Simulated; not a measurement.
# Bi3Cl6Sc, r2SCAN: a self-consistent calculation at fixed positions

Program: an electronic-structure code (development build), plane waves with its own PAW datasets. The cell is a slab in vacuum. It was generated, and needn't be a real material.

## Input

Lengths are in Å, energies in eV and positions fractional. Keys for the starting density, mixing and convergence are left out.

```yaml
crystal:
  lattice:
    - [7.420902, 0.0, 0.0]
    - [3.658928, -6.251608, 0.0]
    - [0.0, 0.0, 15.613141]
  atoms:
    - { symbol: Bi, position: [0.464149, 0.442979, 0.236504] }
    - { symbol: Bi, position: [0.787424, 0.80076, 0.054963] }
    - { symbol: Bi, position: [0.787901, 0.769963, 0.335945] }
    - { symbol: Cl, position: [0.795594, 0.291683, 0.050941] }
    - { symbol: Cl, position: [0.283654, 0.801585, 0.052604] }
    - { symbol: Cl, position: [0.434904, 0.958561, 0.234595] }
    - { symbol: Cl, position: [0.975256, 0.417796, 0.239821] }
    - { symbol: Cl, position: [0.979972, 0.943995, 0.236453] }
    - { symbol: Cl, position: [0.291556, 0.273427, 0.054587] }
    - { symbol: Sc, position: [0.124841, 0.134656, 0.145985] }
kpoints:
  mp_grid: { grid: [3, 3, 1], shift: [0.5, 0.0, 0.0] }
magnetization:
  spin_polarized: false
scf:
  occupations: { method: cold, width: 0.1334 }
  lower_state_search: "off"
hamiltonian:
  pseudopotentials: { kind: paw }
  xc: r2scan
basis:
  ecutwfc: 500
```

## Result

- Free energy: -45879.8062 eV per cell, -4587.9806 eV per atom (its zero depends on the PAW datasets)
- Energy extrapolated to zero smearing: -45879.8017 eV per cell
- Valence electrons: 98
- k-points at the start of the run: 5
- Spin: not polarised

Electrons near each atom are the smooth valence density's integral over a sphere (radii in Å: Bi 1.40, Cl 1.28, Sc 1.40). The spheres may overlap, only waves up to 11 Å⁻¹ are summed, and the values aren't ionic charges.

| Atom | Electrons |
|---|---|
| Bi 1 | 12.53 |
| Bi 2 | 12.47 |
| Bi 3 | 12.55 |
| Cl 4 | 6.15 |
| Cl 5 | 6.17 |
| Cl 6 | 6.24 |
| Cl 7 | 6.29 |
| Cl 8 | 6.20 |
| Cl 9 | 6.19 |
| Sc 10 | 9.65 |

Long-wave Fourier components of the smooth valence density, as its integral over the cell times exp(-iG·r), in electrons:

| h k l | d, Å | Re | Im |
|---|---|---|---|
| 0 0 1 | 15.613 | 35.1 | -67.3 |
| 0 0 2 | 7.807 | -15.4 | -23.2 |
| 1 0 0 | 6.405 | 5.35 | 8.13 |
| 1 1 0 | 6.358 | -11.4 | 0.04 |
| 0 1 0 | 6.252 | 5.47 | 7.34 |
| 1 0 1 | 5.925 | 7.06 | -7.02 |
| 1 0 -1 | 5.925 | -0.22 | -2.24 |
| 1 1 1 | 5.889 | 0.48 | 0.97 |
| 1 1 -1 | 5.889 | 1.14 | -11.0 |
| 0 1 1 | 5.804 | 9.01 | -7.02 |
| 0 1 -1 | 5.804 | 2.45 | -3.47 |
| 0 0 3 | 5.204 | 11.8 | -0.40 |
| 1 0 2 | 4.952 | -8.94 | 0.51 |
| 1 0 -2 | 4.952 | 16.1 | 6.93 |

This state isn't known to be the ground state.
